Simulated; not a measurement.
# Rh3Bi, PBE: a self-consistent calculation at fixed positions

Program: an electronic-structure code (development build), plane waves with its own PAW datasets. The cell is a known structure type with other elements put in, then strained and with its atoms displaced. It was generated, and needn't be a real material.

## Input

Lengths are in Å, energies in eV and positions fractional. Keys for the starting density, mixing and convergence are left out.

```yaml
crystal:
  lattice:
    - [4.047517, 0.000795, -0.043898]
    - [0.000795, 4.169807, -0.011169]
    - [-0.043898, -0.011169, 4.253764]
  atoms:
    - { symbol: Rh, position: [0.974903, 0.480053, 0.507078] }
    - { symbol: Rh, position: [0.542986, 0.014998, 0.488488] }
    - { symbol: Rh, position: [0.488815, 0.527743, 0.985234] }
    - { symbol: Bi, position: [0.008325, 0.029579, 0.04478] }
kpoints:
  mp_grid: { grid: [5, 4, 4], shift: [0.5, 0.5, 0.0] }
magnetization:
  spin_polarized: false
scf:
  occupations: { method: fermi_dirac, width: 0.0559 }
  lower_state_search: "off"
hamiltonian:
  pseudopotentials: { kind: paw }
  xc: pbe
basis:
  ecutwfc: 420
```

## Result

- Free energy: -31604.6344 eV per cell, -7901.1586 eV per atom (its zero depends on the PAW datasets)
- Energy extrapolated to zero smearing: -31604.6177 eV per cell
- Valence electrons: 66
- k-points at the start of the run: 40
- Spin: not polarised

Electrons near each atom are the smooth valence density's integral over a sphere (radii in Å: Rh 1.40, Bi 1.40). The spheres may overlap, only waves up to 11 Å⁻¹ are summed, and the values aren't ionic charges.

| Atom | Electrons |
|---|---|
| Rh 1 | 16.13 |
| Rh 2 | 16.15 |
| Rh 3 | 16.09 |
| Bi 4 | 12.92 |

Long-wave Fourier components of the smooth valence density, as its integral over the cell times exp(-iG·r), in electrons:

| h k l | d, Å | Re | Im |
|---|---|---|---|
| 0 0 1 | 4.253 | -3.25 | -2.07 |
| 0 1 0 | 4.170 | -2.79 | -2.53 |
| 1 0 0 | 4.047 | -2.53 | 4.09 |
| 0 1 -1 | 2.985 | -2.49 | 7.16 |
| 0 1 1 | 2.970 | -3.66 | -1.53 |
| 1 0 -1 | 2.963 | -3.43 | -3.72 |
| 1 1 0 | 2.905 | -1.98 | -2.07 |
| 1 -1 0 | 2.904 | -3.02 | 5.04 |
| 1 0 1 | 2.901 | -3.21 | -7.40 |
| 1 1 -1 | 2.420 | 30.4 | -2.31 |
| 1 -1 -1 | 2.411 | 30.8 | 2.21 |
| 1 -1 1 | 2.385 | 30.7 | 0.96 |
| 1 1 1 | 2.378 | 29.8 | -3.40 |
| 0 0 2 | 2.127 | 25.8 | -0.81 |

This state isn't known to be the ground state.
